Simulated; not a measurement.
# AlFe2V, a composed functional: a self-consistent calculation at fixed positions

Program: an electronic-structure code (development build), plane waves with its own PAW datasets. The cell is a known structure type with other elements put in, at an estimated volume. It was generated, and needn't be a real material.

## Input

Lengths are in Å, energies in eV and positions fractional. Keys for the starting density, mixing and convergence are left out.

```yaml
crystal:
  lattice:
    - [0.0, 2.765575, 2.765575]
    - [2.765575, 0.0, 2.765575]
    - [2.765575, 2.765575, 0.0]
  atoms:
    - { symbol: Al, position: [0.5, 0.5, 0.5] }
    - { symbol: Fe, position: [0.25, 0.25, 0.25] }
    - { symbol: Fe, position: [0.75, 0.75, 0.75] }
    - { symbol: V, position: [0.0, 0.0, 0.0] }
kpoints:
  mp_grid: { grid: [6, 6, 6], shift: [0.0, 0.0, 0.0] }
magnetization:
  spin_polarized: false
scf:
  occupations: { method: fermi_dirac, width: 0.0425 }
  lower_state_search: "off"
hamiltonian:
  pseudopotentials: { kind: paw }
  xc:
    exchange: { pbe: { weight: 1.0, kappa: 0.566, mu: 0.196 } }
    correlation: pbesol
basis:
  ecutwfc: 420
```

## Result

- Free energy: -12389.0353 eV per cell, -3097.2588 eV per atom (its zero depends on the PAW datasets)
- Energy extrapolated to zero smearing: -12389.0349 eV per cell
- Valence electrons: 48
- k-points at the start of the run: 16
- Spin: not polarised

Electrons near each atom are the smooth valence density's integral over a sphere (radii in Å: Al 1.40, Fe 1.40, V 1.40). The spheres may overlap, only waves up to 11 Å⁻¹ are summed, and the values aren't ionic charges.

| Atom | Electrons |
|---|---|
| Al 1 | 3.15 |
| Fe 2 | 16.53 |
| Fe 3 | 16.53 |
| V 4 | 12.96 |

Long-wave Fourier components of the smooth valence density, as its integral over the cell times exp(-iG·r), in electrons:

| h k l | d, Å | Re | Im |
|---|---|---|---|
| 0 0 1 | 3.193 | 8.00 | 0.00 |
| 0 1 0 | 3.193 | 8.00 | 0.00 |
| 1 0 0 | 3.193 | 8.00 | 0.00 |
| 1 1 1 | 3.193 | 8.00 | 0.00 |
| 0 1 1 | 2.766 | -13.6 | 0.00 |
| 1 0 1 | 2.766 | -13.6 | 0.00 |
| 1 1 0 | 2.766 | -13.6 | 0.00 |
| 0 1 -1 | 1.956 | 21.7 | 0.00 |
| 1 0 -1 | 1.956 | 21.7 | 0.00 |
| 1 1 2 | 1.956 | 21.7 | 0.00 |
| 1 2 1 | 1.956 | 21.7 | 0.00 |
| 1 -1 0 | 1.956 | 21.7 | 0.00 |
| 2 1 1 | 1.956 | 21.7 | 0.00 |
| 0 1 2 | 1.668 | 4.57 | 0.00 |

This state isn't known to be the ground state.
